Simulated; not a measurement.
# Th2TeN2, HSE06 with spin-orbit coupling: a self-consistent calculation at fixed positions

Program: an electronic-structure code (development build), plane waves with its own PAW datasets. The cell is strained, with displaced atoms. It was generated, and needn't be a real material.

## Input

Lengths are in Å, energies in eV and positions fractional. Keys for the starting density, mixing and convergence are left out.

```yaml
crystal:
  lattice:
    - [-0.006487, 4.192776, -0.000586]
    - [4.203741, -0.006487, 0.004709]
    - [2.091143, 2.094076, -6.659324]
  atoms:
    - { symbol: Th, position: [0.334617, 0.321872, 0.313684] }
    - { symbol: Th, position: [0.669112, 0.664718, 0.6803] }
    - { symbol: Te, position: [0.998287, 0.988603, 0.000636] }
    - { symbol: "N", position: [0.253104, 0.754267, 0.495673] }
    - { symbol: "N", position: [0.750538, 0.242149, 0.505167] }
kpoints:
  mp_grid: { grid: [3, 3, 2], shift: [0, 0, 0] }
magnetization:
  noncollinear: true
  spin_orbit: true
scf:
  occupations: { method: gaussian, width: 0.239 }
hamiltonian:
  pseudopotentials: { kind: paw_fr }
  xc: hse06
basis:
  ecutwfc: 420
```

## Result

The hybrid ran on the mesh above. Its free energy and density were then corrected to a 5×5×3 mesh, by adding the change that a PBE run showed between the two meshes.

- Free energy: -34295.3737 eV per cell, -6859.0747 eV per atom (its zero depends on the PAW datasets)
- Valence electrons: 50
- k-points at the start of the run: 10
- Spin: spinor wavefunctions, with every site's spin moment under 0.01 μB

Electrons near each atom are the smooth valence density's integral over a sphere (radii in Å: Th 1.40, Te 1.40, N 1.02). The spheres may overlap, only waves up to 11 Å⁻¹ are summed, and the values aren't ionic charges.

| Atom | Electrons |
|---|---|
| Th 1 | 8.48 |
| Th 2 | 8.50 |
| Te 3 | 14.17 |
| N 4 | 4.92 |
| N 5 | 4.92 |

Long-wave Fourier components of the smooth valence density, as its integral over the cell times exp(-iG·r), in electrons:

| h k l | d, Å | Re | Im |
|---|---|---|---|
| 0 0 1 | 6.661 | -2.95 | -0.17 |
| 0 1 0 | 4.011 | 6.37 | 0.61 |
| 0 1 1 | 4.006 | 4.30 | 0.34 |
| 1 0 1 | 4.000 | 4.45 | 0.03 |
| 1 0 0 | 3.999 | 5.72 | 0.20 |
| 0 0 2 | 3.331 | 11.8 | -0.36 |
| 0 1 -1 | 3.056 | 17.0 | 0.91 |
| 0 1 2 | 3.050 | 17.1 | 1.22 |
| 1 0 2 | 3.049 | 17.7 | 0.22 |
| 1 0 -1 | 3.048 | 17.7 | -0.10 |
| 1 -1 0 | 2.973 | 9.69 | -0.81 |
| 1 1 1 | 2.964 | 9.55 | 1.12 |
| 1 -1 1 | 2.717 | 12.3 | -0.61 |
| 1 -1 -1 | 2.713 | 12.6 | -0.44 |

This state isn't known to be the ground state.
